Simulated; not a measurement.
# TiBr2, r2SCAN: a self-consistent calculation at fixed positions

Program: an electronic-structure code (development build), plane waves with its own PAW datasets. The cell is a known structure type with other elements put in, then strained and with its atoms displaced. It was generated, and needn't be a real material.

## Input

Lengths are in Å, energies in eV and positions fractional. Keys for the starting density, mixing and convergence are left out.

```yaml
crystal:
  lattice:
    - [1.933785, 3.301893, 9.0e-06]
    - [-1.901278, 3.283125, -0.006036]
    - [0.010003, -0.005759, 6.315519]
  atoms:
    - { symbol: Ti, position: [0.974403, 0.057574, 0.99766] }
    - { symbol: Br, position: [0.28658, 0.326528, 0.228966] }
    - { symbol: Br, position: [0.664095, 0.695626, 0.794604] }
kpoints:
  mp_grid: { grid: [5, 6, 3], shift: [0.5, 0.5, 0.0] }
magnetization:
  spin_polarized: false
scf:
  occupations: { method: fermi_dirac }
  lower_state_search: "off"
hamiltonian:
  pseudopotentials: { kind: paw }
  xc: r2scan
basis:
  ecutwfc: 500
```

## Result

- Free energy: -8093.0830 eV per cell, -2697.6943 eV per atom (its zero depends on the PAW datasets)
- Energy extrapolated to zero smearing: -8093.0278 eV per cell
- Valence electrons: 26
- k-points at the start of the run: 45
- Spin: not polarised

Electrons near each atom are the smooth valence density's integral over a sphere (radii in Å: Ti 1.40, Br 1.40). The spheres may overlap, only waves up to 11 Å⁻¹ are summed, and the values aren't ionic charges.

| Atom | Electrons |
|---|---|
| Ti 1 | 10.93 |
| Br 2 | 6.23 |
| Br 3 | 6.27 |

Long-wave Fourier components of the smooth valence density, as its integral over the cell times exp(-iG·r), in electrons:

| h k l | d, Å | Re | Im |
|---|---|---|---|
| 0 0 1 | 6.316 | 12.7 | -0.04 |
| 1 0 0 | 3.328 | 5.25 | 0.86 |
| 0 1 0 | 3.300 | 4.63 | -2.61 |
| 1 1 0 | 3.292 | 2.96 | -1.99 |
| 0 0 2 | 3.158 | 1.95 | 1.07 |
| 1 0 1 | 2.946 | 1.65 | 0.82 |
| 1 0 -1 | 2.942 | 11.6 | 2.07 |
| 0 1 -1 | 2.929 | 11.1 | -2.65 |
| 1 1 -1 | 2.922 | 2.44 | -2.32 |
| 0 1 1 | 2.920 | 1.43 | -1.71 |
| 1 1 1 | 2.917 | 9.99 | -1.31 |
| 1 0 2 | 2.293 | 5.47 | 1.09 |
| 1 0 -2 | 2.289 | 7.65 | 1.35 |
| 0 1 -2 | 2.286 | 7.39 | -2.03 |

This state isn't known to be the ground state.
